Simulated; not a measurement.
# Ca2H2Cl2, PBEsol: a self-consistent calculation at fixed positions

Program: an electronic-structure code (development build), plane waves with its own PAW datasets. The cell matches entry 9009165 of the Crystallography Open Database, at 0.986 times its volume per atom.

## Input

Lengths are in Å, energies in eV and positions fractional. Keys for the starting density, mixing and convergence are left out.

```yaml
crystal:
  lattice:
    - [3.832953, 0.0, 0.0]
    - [0.0, 3.832953, 0.0]
    - [0.0, 0.0, 6.828847]
  atoms:
    - { symbol: Ca, position: [0.0, 0.5, 0.146] }
    - { symbol: Ca, position: [0.5, 0.0, 0.854] }
    - { symbol: H, position: [0.0, 0.0, 0.0] }
    - { symbol: H, position: [0.5, 0.5, 0.0] }
    - { symbol: Cl, position: [0.0, 0.5, 0.695] }
    - { symbol: Cl, position: [0.5, 0.0, 0.305] }
kpoints:
  mp_grid: { grid: [5, 5, 3], shift: [0.5, 0.5, 0.0] }
magnetization:
  spin_polarized: false
scf:
  occupations: { method: fermi_dirac }
  lower_state_search: "off"
hamiltonian:
  pseudopotentials: { kind: paw }
  xc: pbesol
basis:
  ecutwfc: 420
```

## Result

- Free energy: -5749.1859 eV per cell, -958.1977 eV per atom (its zero depends on the PAW datasets)
- Energy extrapolated to zero smearing: -5749.1859 eV per cell
- Valence electrons: 36
- k-points at the start of the run: 12
- Spin: not polarised

Electrons near each atom are the smooth valence density's integral over a sphere (radii in Å: Ca 1.40, H 0.66, Cl 1.28). The spheres may overlap, only waves up to 11 Å⁻¹ are summed, and the values aren't ionic charges.

| Atom | Electrons |
|---|---|
| Ca 1 | 8.54 |
| Ca 2 | 8.54 |
| H 3 | 0.71 |
| H 4 | 0.71 |
| Cl 5 | 6.22 |
| Cl 6 | 6.22 |

Long-wave Fourier components of the smooth valence density, as its integral over the cell times exp(-iG·r), in electrons:

| h k l | d, Å | Re | Im |
|---|---|---|---|
| 0 0 1 | 6.829 | 8.29 | 0.00 |
| 0 0 2 | 3.414 | -7.78 | 0.00 |
| 0 1 1 | 3.342 | 0.00 | 2.01 |
| 0 1 -1 | 3.342 | 0.00 | -2.01 |
| 1 0 1 | 3.342 | 0.00 | -2.01 |
| 1 0 -1 | 3.342 | 0.00 | 2.01 |
| 1 1 0 | 2.710 | -14.7 | 0.00 |
| 1 -1 0 | 2.710 | -14.7 | 0.00 |
| 0 1 2 | 2.550 | 0.00 | 12.8 |
| 0 1 -2 | 2.550 | 0.00 | -12.8 |
| 1 0 2 | 2.550 | 0.00 | -12.8 |
| 1 0 -2 | 2.550 | 0.00 | 12.8 |
| 1 1 1 | 2.519 | -2.70 | 0.00 |
| 1 1 -1 | 2.519 | -2.70 | 0.00 |

This state isn't known to be the ground state.
